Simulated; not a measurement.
# SnVNi2, PBEsol: a self-consistent calculation at fixed positions

Program: an electronic-structure code (development build), plane waves with its own PAW datasets. The cell is a known structure type with other elements put in, at an estimated volume. It was generated, and needn't be a real material.

## Input

Lengths are in Å, energies in eV and positions fractional. Keys for the starting density, mixing and convergence are left out.

```yaml
crystal:
  lattice:
    - [0.0, 2.952609, 2.952609]
    - [2.952609, 0.0, 2.952609]
    - [2.952609, 2.952609, 0.0]
  atoms:
    - { symbol: Sn, position: [0.0, 0.0, 0.0] }
    - { symbol: V, position: [0.5, 0.5, 0.5] }
    - { symbol: Ni, position: [0.25, 0.25, 0.25] }
    - { symbol: Ni, position: [0.75, 0.75, 0.75] }
kpoints:
  mp_grid: { grid: [5, 5, 5], shift: [0.0, 0.0, 0.0] }
magnetization:
  spin_polarized: false
scf:
  occupations: { method: fermi_dirac }
  lower_state_search: "off"
hamiltonian:
  pseudopotentials: { kind: paw }
  xc: pbesol
basis:
  ecutwfc: 420
```

## Result

- Free energy: -20445.6132 eV per cell, -5111.4033 eV per atom (its zero depends on the PAW datasets)
- Energy extrapolated to zero smearing: -20445.5335 eV per cell
- Valence electrons: 63
- k-points at the start of the run: 10
- Spin: not polarised

Electrons near each atom are the smooth valence density's integral over a sphere (radii in Å: Sn 1.40, V 1.40, Ni 1.38). The spheres may overlap, only waves up to 11 Å⁻¹ are summed, and the values aren't ionic charges.

| Atom | Electrons |
|---|---|
| Sn 1 | 12.88 |
| V 2 | 12.50 |
| Ni 3 | 18.07 |
| Ni 4 | 18.07 |

Long-wave Fourier components of the smooth valence density, as its integral over the cell times exp(-iG·r), in electrons:

| h k l | d, Å | Re | Im |
|---|---|---|---|
| 0 0 1 | 3.409 | -0.04 | 0.00 |
| 0 1 0 | 3.409 | -0.04 | 0.00 |
| 1 0 0 | 3.409 | -0.04 | 0.00 |
| 1 1 1 | 3.409 | -0.04 | 0.00 |
| 0 1 1 | 2.953 | -10.8 | 0.00 |
| 1 0 1 | 2.953 | -10.8 | 0.00 |
| 1 1 0 | 2.953 | -10.8 | 0.00 |
| 0 1 -1 | 2.088 | 33.1 | 0.00 |
| 1 0 -1 | 2.088 | 33.1 | 0.00 |
| 1 1 2 | 2.088 | 33.1 | 0.00 |
| 1 2 1 | 2.088 | 33.1 | 0.00 |
| 1 -1 0 | 2.088 | 33.1 | 0.00 |
| 2 1 1 | 2.088 | 33.1 | 0.00 |
| 0 1 2 | 1.780 | -0.48 | 0.00 |

This state isn't known to be the ground state.
